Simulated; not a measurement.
# CuBr2, a composed functional: a self-consistent calculation at fixed positions

Program: an electronic-structure code (development build), plane waves with its own PAW datasets. The cell is a known structure type with other elements put in, then strained and with its atoms displaced. It was generated, and needn't be a real material.

## Input

Lengths are in Å, energies in eV and positions fractional. Keys for the starting density, mixing and convergence are left out.

```yaml
crystal:
  lattice:
    - [0.022755, 3.507575, 0.003344]
    - [3.636565, -1.729982, -0.047636]
    - [0.282878, 1.749205, -6.17164]
  atoms:
    - { symbol: Cu, position: [0.059772, 0.04544, 0.993176] }
    - { symbol: Br, position: [0.477379, 0.768192, 0.781867] }
    - { symbol: Br, position: [0.506967, 0.189832, 0.237341] }
kpoints:
  mp_grid: { grid: [6, 5, 3], shift: [0.5, 0.5, 0.5] }
magnetization:
  spin_polarized: false
scf:
  occupations: { method: fermi_dirac, width: 0.1175 }
  lower_state_search: "off"
hamiltonian:
  pseudopotentials: { kind: paw }
  xc:
    exchange: { pbe: { weight: 1.0, kappa: 0.464, mu: 0.119 } }
    correlation: pbe
basis:
  ecutwfc: 420
```

## Result

- Free energy: -12028.8201 eV per cell, -4009.6067 eV per atom (its zero depends on the PAW datasets)
- Energy extrapolated to zero smearing: -12028.7627 eV per cell
- Valence electrons: 33
- k-points at the start of the run: 45
- Spin: not polarised

Electrons near each atom are the smooth valence density's integral over a sphere (radii in Å: Cu 1.40, Br 1.40). The spheres may overlap, only waves up to 11 Å⁻¹ are summed, and the values aren't ionic charges.

| Atom | Electrons |
|---|---|
| Cu 1 | 18.54 |
| Br 2 | 6.06 |
| Br 3 | 6.05 |

Long-wave Fourier components of the smooth valence density, as the integral over the cell of the density times exp(-iG·r), in electrons:

| h k l | d, Å | Re | Im |
|---|---|---|---|
| 0 0 1 | 6.169 | 19.1 | 0.63 |
| 0 1 0 | 3.642 | 16.8 | -4.11 |
| 0 1 1 | 3.217 | 8.65 | -3.99 |
| 1 0 1 | 3.093 | 13.6 | -4.78 |
| 0 0 2 | 3.085 | 9.02 | 1.91 |
| 1 -1 0 | 3.066 | 12.6 | -1.16 |
| 0 1 -1 | 3.062 | 19.4 | -3.64 |
| 1 0 0 | 3.059 | 7.76 | -5.66 |
| 1 -1 1 | 3.028 | 8.94 | 0.10 |
| 1 0 2 | 2.542 | 16.6 | -4.10 |
| 1 -1 -1 | 2.530 | 16.6 | -1.85 |
| 1 0 -1 | 2.487 | 11.2 | -5.46 |
| 1 -1 2 | 2.467 | 13.3 | -0.10 |
| 0 1 2 | 2.422 | 10.9 | -2.62 |

This state isn't known to be the ground state.
